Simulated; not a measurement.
# NiCeTb2O5, r2SCAN: a self-consistent calculation at fixed positions

Program: an electronic-structure code (development build), plane waves with its own PAW datasets. The cell is a known structure type with other elements put in, at an estimated volume. It was generated, and needn't be a real material.

## Input

Lengths are in Å, energies in eV and positions fractional. Keys for the starting density, mixing and convergence are left out.

```yaml
crystal:
  lattice:
    - [0.0, 5.65726, 0.0]
    - [3.689899, 0.0, 0.0]
    - [1.844949, 2.82863, -5.563135]
  atoms:
    - { symbol: Ni, position: [0.5, 0.5, 0.0] }
    - { symbol: Ce, position: [0.0, 0.0, 0.0] }
    - { symbol: Tb, position: [0.7028, 0.2028, 0.5944] }
    - { symbol: Tb, position: [0.2972, 0.7972, 0.4056] }
    - { symbol: O, position: [0.086, 0.325, 0.35] }
    - { symbol: O, position: [0.564, 0.325, 0.35] }
    - { symbol: O, position: [0.914, 0.675, 0.65] }
    - { symbol: O, position: [0.436, 0.675, 0.65] }
    - { symbol: O, position: [0.5, 0.0, 0.0] }
kpoints:
  mp_grid: { grid: [4, 5, 3], shift: [0.5, 0.0, 0.5] }
magnetization:
  spin_polarized: false
scf:
  occupations: { method: fermi_dirac }
hamiltonian:
  pseudopotentials: { kind: paw }
  xc: r2scan
basis:
  ecutwfc: 500
```

## Result

- Free energy: -35188.7007 eV per cell, -3909.8556 eV per atom (its zero depends on the PAW datasets)
- Energy extrapolated to zero smearing: -35188.5077 eV per cell
- Valence electrons: 98
- k-points at the start of the run: 30 (the crystal's symmetry wasn't imposed)
- Spin: not polarised

Electrons near each atom are the smooth valence density's integral over a sphere (radii in Å: Ni 1.38, Ce 1.40, Tb 1.40, O 0.95). The spheres may overlap, only waves up to 11 Å⁻¹ are summed, and the values aren't ionic charges.

| Atom | Electrons |
|---|---|
| Ni 1 | 18.12 |
| Ce 2 | 9.15 |
| Tb 3 | 17.45 |
| Tb 4 | 17.45 |
| O 5 | 5.77 |
| O 6 | 5.77 |
| O 7 | 5.77 |
| O 8 | 5.77 |
| O 9 | 5.84 |

Long-wave Fourier components of the smooth valence density, as its integral over the cell times exp(-iG·r), in electrons:

| h k l | d, Å | Re | Im |
|---|---|---|---|
| 0 0 1 | 5.563 | -9.12 | 0.00 |
| 1 0 0 | 5.043 | -23.2 | 0.00 |
| 1 0 1 | 5.043 | -23.2 | 0.00 |
| 0 1 0 | 3.502 | -5.47 | 0.00 |
| 0 1 1 | 3.502 | -5.44 | 0.00 |
| 1 0 2 | 3.102 | 6.29 | -0.01 |
| 1 0 -1 | 3.102 | 6.29 | -0.01 |
| 1 1 1 | 3.091 | -8.66 | -0.01 |
| 1 -1 0 | 3.091 | -8.66 | -0.01 |
| 2 0 1 | 2.829 | 26.4 | 0.00 |
| 0 0 2 | 2.782 | 24.3 | 0.00 |
| 1 1 0 | 2.702 | 29.5 | 0.00 |
| 1 -1 1 | 2.702 | 29.5 | 0.00 |
| 1 1 2 | 2.702 | 29.5 | 0.00 |

This state isn't known to be the ground state.
